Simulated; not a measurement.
# Co4As12, PBE: a self-consistent calculation at fixed positions

Program: an electronic-structure code (development build), plane waves with its own PAW datasets. The cell is strained, with displaced atoms. It was generated, and needn't be a real material.

## Input

Lengths are in Å, energies in eV and positions fractional. Keys for the starting density, mixing and convergence are left out.

```yaml
crystal:
  lattice:
    - [-4.172202, 4.117323, 4.126235]
    - [4.232949, -4.099213, 4.168871]
    - [4.044315, 3.971326, -4.108124]
  atoms:
    - { symbol: Co, position: [0.506002, 0.534567, 0.527939] }
    - { symbol: Co, position: [0.999686, 0.99675, 0.496569] }
    - { symbol: Co, position: [0.49441, 0.007201, 0.989368] }
    - { symbol: Co, position: [0.032607, 0.52206, 0.020451] }
    - { symbol: As, position: [0.48638, 0.149837, 0.35464] }
    - { symbol: As, position: [0.818283, 0.145164, 0.679038] }
    - { symbol: As, position: [0.519838, 0.878761, 0.658663] }
    - { symbol: As, position: [0.205327, 0.842327, 0.340609] }
    - { symbol: As, position: [0.353618, 0.511266, 0.1849] }
    - { symbol: As, position: [0.636292, 0.812213, 0.15405] }
    - { symbol: As, position: [0.674318, 0.501389, 0.855688] }
    - { symbol: As, position: [0.352028, 0.219893, 0.852946] }
    - { symbol: As, position: [0.164412, 0.370841, 0.511458] }
    - { symbol: As, position: [0.16299, 0.652001, 0.813901] }
    - { symbol: As, position: [0.822358, 0.665286, 0.493513] }
    - { symbol: As, position: [0.811673, 0.327629, 0.197485] }
kpoints:
  mp_grid: { grid: [3, 3, 3], shift: [0.0, 0.0, 0.5] }
magnetization:
  spin_polarized: false
scf:
  occupations: { method: fermi_dirac }
  lower_state_search: "off"
hamiltonian:
  pseudopotentials: { kind: paw }
  xc: pbe
basis:
  ecutwfc: 420
```

## Result

- Free energy: -78780.4943 eV per cell, -4923.7809 eV per atom (its zero depends on the PAW datasets)
- Energy extrapolated to zero smearing: -78780.4637 eV per cell
- Valence electrons: 248
- k-points at the start of the run: 14
- Spin: not polarised

Electrons near each atom are the smooth valence density's integral over a sphere (radii in Å: Co 1.39, As 1.40). The spheres may overlap, only waves up to 11 Å⁻¹ are summed, and the values aren't ionic charges.

| Atom | Electrons |
|---|---|
| Co 1 | 17.47 |
| Co 2 | 17.11 |
| Co 3 | 17.39 |
| Co 4 | 17.44 |
| As 5 | 14.09 |
| As 6 | 14.24 |
| As 7 | 14.46 |
| As 8 | 14.40 |
| As 9 | 14.37 |
| As 10 | 14.15 |
| As 11 | 14.15 |
| As 12 | 14.18 |
| As 13 | 14.20 |
| As 14 | 14.23 |
| As 15 | 14.17 |
| As 16 | 14.21 |

Long-wave Fourier components of the smooth valence density, as its integral over the cell times exp(-iG·r), in electrons:

| h k l | d, Å | Re | Im |
|---|---|---|---|
| 0 1 0 | 5.901 | -15.4 | 5.45 |
| 1 -1 0 | 5.875 | -17.4 | 5.57 |
| 1 0 -1 | 5.815 | -11.5 | -1.96 |
| 1 0 0 | 5.804 | -23.6 | -1.17 |
| 0 1 -1 | 5.776 | -19.6 | -4.93 |
| 0 0 1 | 5.694 | -16.0 | 0.90 |
| 1 1 -1 | 4.147 | -35.3 | 8.47 |
| 1 -1 -1 | 4.137 | -43.9 | -8.07 |
| 1 -1 1 | 4.043 | -49.7 | -0.53 |
| 1 -2 0 | 3.416 | -13.3 | -3.65 |
| 0 2 -1 | 3.399 | -17.2 | -6.38 |
| 2 -1 -1 | 3.388 | -11.1 | -0.20 |
| 2 0 -1 | 3.377 | -13.0 | -7.21 |
| 1 1 0 | 3.374 | -12.6 | 5.48 |

This state isn't known to be the ground state.
